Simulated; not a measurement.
# Be2Cu2, a composed functional: a self-consistent calculation at fixed positions

Program: an electronic-structure code (development build), plane waves with its own PAW datasets. The cell is disordered. It was generated, and needn't be a real material.

## Input

Lengths are in Å, energies in eV and positions fractional. Keys for the starting density, mixing and convergence are left out.

```yaml
crystal:
  lattice:
    - [4.309987, -0.110776, 0.404369]
    - [0.228743, 2.683019, -0.132847]
    - [-0.45052, 0.279827, 3.396688]
  atoms:
    - { symbol: Be, position: [0.938727, 0.872978, 0.38008] }
    - { symbol: Be, position: [0.948324, 0.237505, 0.865306] }
    - { symbol: Cu, position: [0.336952, 0.304087, 0.267811] }
    - { symbol: Cu, position: [0.562276, 0.774679, 0.773333] }
kpoints:
  mp_grid: { grid: [4, 7, 5], shift: [0.5, 0.0, 0.5] }
magnetization:
  spin_polarized: false
scf:
  occupations: { method: gaussian, width: 0.2599 }
  lower_state_search: "off"
hamiltonian:
  pseudopotentials: { kind: paw }
  xc: { exchange: r2scan, correlation: pbesol }
basis:
  ecutwfc: 500
```

## Result

- Free energy: -13457.9579 eV per cell, -3364.4895 eV per atom (its zero depends on the PAW datasets)
- Energy extrapolated to zero smearing: -13457.9360 eV per cell
- Valence electrons: 42
- k-points at the start of the run: 70
- Spin: not polarised

Electrons near each atom are the smooth valence density's integral over a sphere (radii in Å: Be 1.31, Cu 1.40). The spheres may overlap, only waves up to 11 Å⁻¹ are summed, and the values aren't ionic charges.

| Atom | Electrons |
|---|---|
| Be 1 | 2.30 |
| Be 2 | 2.40 |
| Cu 3 | 18.96 |
| Cu 4 | 19.01 |

Long-wave Fourier components of the smooth valence density, as the integral over the cell of the density times exp(-iG·r), in electrons:

| h k l | d, Å | Re | Im |
|---|---|---|---|
| 1 0 0 | 4.320 | -21.7 | -7.02 |
| 0 0 1 | 3.434 | 0.48 | -0.01 |
| 1 0 -1 | 2.744 | 16.1 | 7.63 |
| 0 1 0 | 2.691 | -2.07 | 0.47 |
| 1 0 1 | 2.636 | -17.9 | -3.39 |
| 1 1 0 | 2.343 | -14.5 | -1.03 |
| 1 -1 0 | 2.230 | 15.1 | 9.57 |
| 2 0 0 | 2.160 | 3.10 | 2.31 |
| 0 1 1 | 2.143 | -22.2 | 8.62 |
| 0 1 -1 | 2.095 | 23.1 | -2.83 |
| 1 1 -1 | 1.937 | -17.8 | -3.59 |
| 1 1 1 | 1.934 | 17.7 | -1.06 |
| 1 -1 -1 | 1.906 | 11.9 | 9.85 |
| 2 0 -1 | 1.864 | -15.2 | -14.5 |

This state isn't known to be the ground state.
